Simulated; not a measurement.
# Lu8, a composed functional: a self-consistent calculation at fixed positions

Program: an electronic-structure code (development build), plane waves with its own PAW datasets. The cell is strained, with displaced atoms. It was generated, and needn't be a real material.

## Input

Lengths are in Å, energies in eV and positions fractional. Keys for the starting density, mixing and convergence are left out.

```yaml
crystal:
  lattice:
    - [5.018181, 2.774913, -0.053564]
    - [-3.613676, 6.0144, -0.324174]
    - [0.086083, -0.247224, 5.486957]
  atoms:
    - { symbol: Lu, position: [0.166643, 0.244427, 0.267029] }
    - { symbol: Lu, position: [0.153448, 0.757794, 0.258345] }
    - { symbol: Lu, position: [0.665314, 0.995323, 0.267421] }
    - { symbol: Lu, position: [0.653524, 0.500893, 0.243408] }
    - { symbol: Lu, position: [0.337071, 0.512602, 0.749007] }
    - { symbol: Lu, position: [0.32407, 0.989661, 0.744041] }
    - { symbol: Lu, position: [0.82774, 0.249329, 0.77721] }
    - { symbol: Lu, position: [0.826554, 0.767252, 0.759447] }
kpoints:
  mp_grid: { grid: [2, 2, 2], shift: [0, 0, 0] }
magnetization:
  spin_polarized: false
scf:
  occupations: { method: fermi_dirac }
hamiltonian:
  pseudopotentials: { kind: paw }
  xc:
    exchange: pbe
    correlation: pbe
    exx: [{ coeff: 0.367, omega: 0.903 }, { coeff: 0.102 }]
basis:
  ecutwfc: 420
```

## Result

The hybrid ran on the mesh above. Its free energy and density were then corrected to a 3×3×4 mesh, by adding the change that a PBE run showed between the two meshes.

- Free energy: -117847.9211 eV per cell, -14730.9901 eV per atom (its zero depends on the PAW datasets)
- Valence electrons: 200
- k-points at the start of the run: 8
- Spin: not polarised

Electrons near each atom are the smooth valence density's integral over a sphere (radii in Å: Lu 1.40). The spheres may overlap, only waves up to 11 Å⁻¹ are summed, and the values aren't ionic charges.

| Atom | Electrons |
|---|---|
| Lu 1 | 22.87 |
| Lu 2 | 22.91 |
| Lu 3 | 22.90 |
| Lu 4 | 22.89 |
| Lu 5 | 22.88 |
| Lu 6 | 22.92 |
| Lu 7 | 22.87 |
| Lu 8 | 22.92 |

Long-wave Fourier components of the smooth valence density, as its integral over the cell times exp(-iG·r), in electrons:

| h k l | d, Å | Re | Im |
|---|---|---|---|
| 0 1 0 | 6.989 | 4.55 | 3.99 |
| 1 0 0 | 5.730 | -0.98 | 0.40 |
| 0 0 1 | 5.468 | -0.92 | -0.06 |
| 0 1 -1 | 4.516 | -1.43 | -2.02 |
| 1 -1 0 | 4.514 | 3.68 | 1.15 |
| 1 1 0 | 4.352 | 5.78 | 0.02 |
| 0 1 1 | 4.124 | -5.90 | -0.56 |
| 1 0 -1 | 3.998 | 1.73 | 7.02 |
| 1 0 1 | 3.916 | 1.26 | 5.49 |
| 1 -1 1 | 3.559 | -5.14 | -4.42 |
| 1 1 -1 | 3.535 | 3.87 | -5.84 |
| 0 2 0 | 3.494 | 0.15 | 4.72 |
| 1 -1 -1 | 3.409 | 3.04 | 2.05 |
| 1 1 1 | 3.289 | 4.90 | 1.50 |

This state isn't known to be the ground state.
